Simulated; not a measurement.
# Fe2Se4, r2SCAN +U: a self-consistent calculation at fixed positions

Program: an electronic-structure code (development build), plane waves with its own PAW datasets. The cell is a known structure type with other elements put in, at an estimated volume. It was generated, and needn't be a real material.

## Input

Lengths are in Å, energies in eV and positions fractional. Keys for the starting density, mixing and convergence are left out.

```yaml
crystal:
  lattice:
    - [4.947993, 0.0, 0.0]
    - [0.0, 6.098934, 0.0]
    - [0.0, 0.0, 3.687166]
  atoms:
    - { symbol: Fe, position: [0.0, 0.0, 0.0], spin: -4.0 }
    - { symbol: Fe, position: [0.5, 0.5, 0.5], spin: 4.0 }
    - { symbol: Se, position: [0.8165, 0.6151, 0.0] }
    - { symbol: Se, position: [0.1835, 0.3849, 0.0] }
    - { symbol: Se, position: [0.3165, 0.8849, 0.5] }
    - { symbol: Se, position: [0.6835, 0.1151, 0.5] }
kpoints:
  mp_grid: { grid: [4, 3, 5], shift: [0.5, 0.0, 0.5] }
magnetization:
  spin_polarized: true
scf:
  occupations: { method: cold, width: 0.0611 }
hamiltonian:
  pseudopotentials: { kind: paw }
  xc: r2scan
  hubbard:
    projectors: all-electron-ortho-atomic
    sites: [{ species: Fe, l: d, u_eff: 1.33 }]
basis:
  ecutwfc: 500
```

## Result

- Free energy: -30884.6272 eV per cell, -5147.4379 eV per atom (its zero depends on the PAW datasets)
- Energy extrapolated to zero smearing: -30884.6266 eV per cell
- Valence electrons: 96
- k-points at the start of the run: 18
- Spin: collinear
- Total spin moment of the cell: about 0.0 μB

Electrons near each atom are the smooth valence density's integral over a sphere (radii in Å: Fe 1.40, Se 1.40). The spheres may overlap, only waves up to 11 Å⁻¹ are summed, and the values aren't ionic charges. The spin moments are the program's own, from other spheres that don't overlap.

| Atom | Electrons | Spin moment, μB |
|---|---|---|
| Fe 1 | 15.49 | -3.27 |
| Fe 2 | 15.49 | 3.27 |
| Se 3 | 15.26 | 0.01 |
| Se 4 | 15.26 | 0.01 |
| Se 5 | 15.26 | -0.01 |
| Se 6 | 15.26 | -0.01 |

Long-wave Fourier components of the smooth valence density, as its integral over the cell times exp(-iG·r), in electrons:

| h k l | d, Å | Re | Im |
|---|---|---|---|
| 1 1 0 | 3.842 | 10.4 | 0.00 |
| 1 -1 0 | 3.842 | 10.4 | 0.00 |
| 0 1 1 | 3.155 | -10.1 | 0.00 |
| 0 1 -1 | 3.155 | -10.1 | 0.00 |
| 0 2 0 | 3.050 | 28.3 | 0.00 |
| 1 0 1 | 2.957 | 40.0 | 0.00 |
| 1 0 -1 | 2.957 | 40.0 | 0.00 |
| 1 1 1 | 2.660 | -24.2 | 0.00 |
| 1 1 -1 | 2.660 | -24.2 | 0.00 |
| 1 -1 1 | 2.660 | 24.2 | 0.00 |
| 1 -1 -1 | 2.660 | 24.2 | 0.00 |
| 1 2 0 | 2.596 | 35.7 | 0.00 |
| 1 -2 0 | 2.596 | -35.7 | 0.00 |
| 2 0 0 | 2.474 | -5.69 | 0.00 |

This state isn't known to be the ground state.
